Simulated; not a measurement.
# CeN, r2SCAN: a self-consistent calculation at fixed positions

Program: an electronic-structure code (development build), plane waves with its own PAW datasets. The cell is a known structure type with other elements put in, at an estimated volume. It was generated, and needn't be a real material.

## Input

Lengths are in Å, energies in eV and positions fractional. Keys for the starting density, mixing and convergence are left out.

```yaml
crystal:
  lattice:
    - [0.0, 2.4906231, 2.4906231]
    - [2.4906231, 0.0, 2.4906231]
    - [2.4906231, 2.4906231, 0.0]
  atoms:
    - { symbol: Ce, position: [0.0, 0.0, 0.0], spin: 0.52 }
    - { symbol: "N", position: [0.5, 0.5, 0.5] }
kpoints:
  mp_grid: { grid: [6, 6, 6], shift: [0.0, 0.0, 0.0] }
magnetization:
  spin_polarized: true
scf:
  occupations: { method: fermi_dirac, width: 0.0238 }
  lower_state_search: "off"
hamiltonian:
  pseudopotentials: { kind: paw }
  xc: r2scan
basis:
  ecutwfc: 500
```

## Result

- Free energy: -6977.8692 eV per cell, -3488.9346 eV per atom (its zero depends on the PAW datasets)
- Valence electrons: 17
- Spin: collinear
- Total spin moment of the cell: about 0.6 μB

Electrons near each atom are the smooth valence density's integral over a sphere (radii in Å: Ce 1.40, N 1.02). The spheres may overlap, only waves up to 11 Å⁻¹ are summed, and the values aren't ionic charges. The spin moments are the program's own, from other spheres that don't overlap.

| Atom | Electrons | Spin moment, μB |
|---|---|---|
| Ce 1 | 9.48 | 0.50 |
| N 2 | 4.89 | -0.05 |

Long-wave Fourier components of the smooth valence density, as its integral over the cell times exp(-iG·r), in electrons:

| h k l | d, Å | Re | Im |
|---|---|---|---|
| 0 0 1 | 2.876 | 0.83 | 0.00 |
| 0 1 0 | 2.876 | 0.83 | 0.00 |
| 1 0 0 | 2.876 | 0.83 | 0.00 |
| 1 1 1 | 2.876 | 0.83 | 0.00 |
| 0 1 1 | 2.491 | 6.03 | 0.00 |
| 1 0 1 | 2.491 | 6.03 | 0.00 |
| 1 1 0 | 2.491 | 6.03 | 0.00 |
| 0 1 -1 | 1.761 | 2.17 | 0.00 |
| 1 0 -1 | 1.761 | 2.17 | 0.00 |
| 1 1 2 | 1.761 | 2.17 | 0.00 |
| 1 2 1 | 1.761 | 2.17 | 0.00 |
| 1 -1 0 | 1.761 | 2.17 | 0.00 |
| 2 1 1 | 1.761 | 2.17 | 0.00 |
| 0 1 2 | 1.502 | -1.20 | 0.00 |

This state isn't known to be the ground state. An open f shell has many self-consistent states, and a run often ends in a higher one.
